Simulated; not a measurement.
# C2H8N4O2, a composed functional: a self-consistent calculation at fixed positions

Program: an electronic-structure code (development build), plane waves with its own PAW datasets. The cell matches entry 9017318 of the Crystallography Open Database, at 1.049 times its volume per atom.

## Input

Lengths are in Å, energies in eV and positions fractional. Keys for the starting density, mixing and convergence are left out.

```yaml
crystal:
  lattice:
    - [5.654565, 0.0, 0.0]
    - [0.0, 5.654565, 0.0]
    - [0.0, 0.0, 4.759386]
  atoms:
    - { symbol: C, position: [0.0, 0.5, 0.326] }
    - { symbol: C, position: [0.5, 0.0, 0.674] }
    - { symbol: H, position: [0.2575, 0.7575, 0.2827] }
    - { symbol: H, position: [0.7575, 0.7425, 0.7173] }
    - { symbol: H, position: [0.7425, 0.2425, 0.2827] }
    - { symbol: H, position: [0.2425, 0.2575, 0.7173] }
    - { symbol: H, position: [0.1441, 0.6441, 0.962] }
    - { symbol: H, position: [0.6441, 0.8559, 0.038] }
    - { symbol: H, position: [0.8559, 0.3559, 0.962] }
    - { symbol: H, position: [0.3559, 0.1441, 0.038] }
    - { symbol: "N", position: [0.1459, 0.6459, 0.1766] }
    - { symbol: "N", position: [0.6459, 0.8541, 0.8234] }
    - { symbol: "N", position: [0.8541, 0.3541, 0.1766] }
    - { symbol: "N", position: [0.3541, 0.1459, 0.8234] }
    - { symbol: O, position: [0.0, 0.5, 0.5953] }
    - { symbol: O, position: [0.5, 0.0, 0.4047] }
kpoints:
  mp_grid: { grid: [3, 3, 4], shift: [0.0, 0.0, 0.0] }
magnetization:
  spin_polarized: false
scf:
  occupations: { method: fermi_dirac }
  lower_state_search: "off"
hamiltonian:
  pseudopotentials: { kind: paw }
  xc:
    exchange: { pbe: { weight: 1.0, kappa: 0.941, mu: 0.2183 } }
    correlation: { pbe: { weight: 1.0, beta: 0.0882 } }
basis:
  ecutwfc: 420
```

## Result

- Free energy: -3299.1793 eV per cell, -206.1987 eV per atom (its zero depends on the PAW datasets)
- Energy extrapolated to zero smearing: -3299.1793 eV per cell
- Valence electrons: 48
- k-points at the start of the run: 9
- Spin: not polarised

Electrons near each atom are the smooth valence density's integral over a sphere (radii in Å: C 1.06, H 0.66, N 1.02, O 0.95). The spheres may overlap, only waves up to 11 Å⁻¹ are summed, and the values aren't ionic charges.

| Atom | Electrons |
|---|---|
| C 1 | 5.40 |
| C 2 | 5.40 |
| H 3 | 0.93 |
| H 4 | 0.93 |
| H 5 | 0.93 |
| H 6 | 0.93 |
| H 7 | 0.94 |
| H 8 | 0.94 |
| H 9 | 0.94 |
| H 10 | 0.94 |
| N 11 | 5.59 |
| N 12 | 5.59 |
| N 13 | 5.59 |
| N 14 | 5.59 |
| O 15 | 5.94 |
| O 16 | 5.94 |

Long-wave Fourier components of the smooth valence density, as its integral over the cell times exp(-iG·r), in electrons:

| h k l | d, Å | Re | Im |
|---|---|---|---|
| 0 0 1 | 4.759 | -1.61 | 0.00 |
| 1 1 0 | 3.998 | -22.6 | 0.00 |
| 1 -1 0 | 3.998 | -22.6 | 0.00 |
| 0 1 1 | 3.641 | 0.00 | 6.87 |
| 0 1 -1 | 3.641 | 0.00 | -6.87 |
| 1 0 1 | 3.641 | 0.00 | -6.87 |
| 1 0 -1 | 3.641 | 0.00 | 6.87 |
| 1 1 1 | 3.061 | 6.39 | -9.80 |
| 1 1 -1 | 3.061 | 6.39 | 9.80 |
| 1 -1 1 | 3.061 | 6.39 | 9.80 |
| 1 -1 -1 | 3.061 | 6.39 | -9.80 |
| 0 2 0 | 2.827 | 6.56 | 0.00 |
| 2 0 0 | 2.827 | 6.56 | 0.00 |
| 1 2 0 | 2.529 | -10.4 | 0.00 |

This state isn't known to be the ground state.
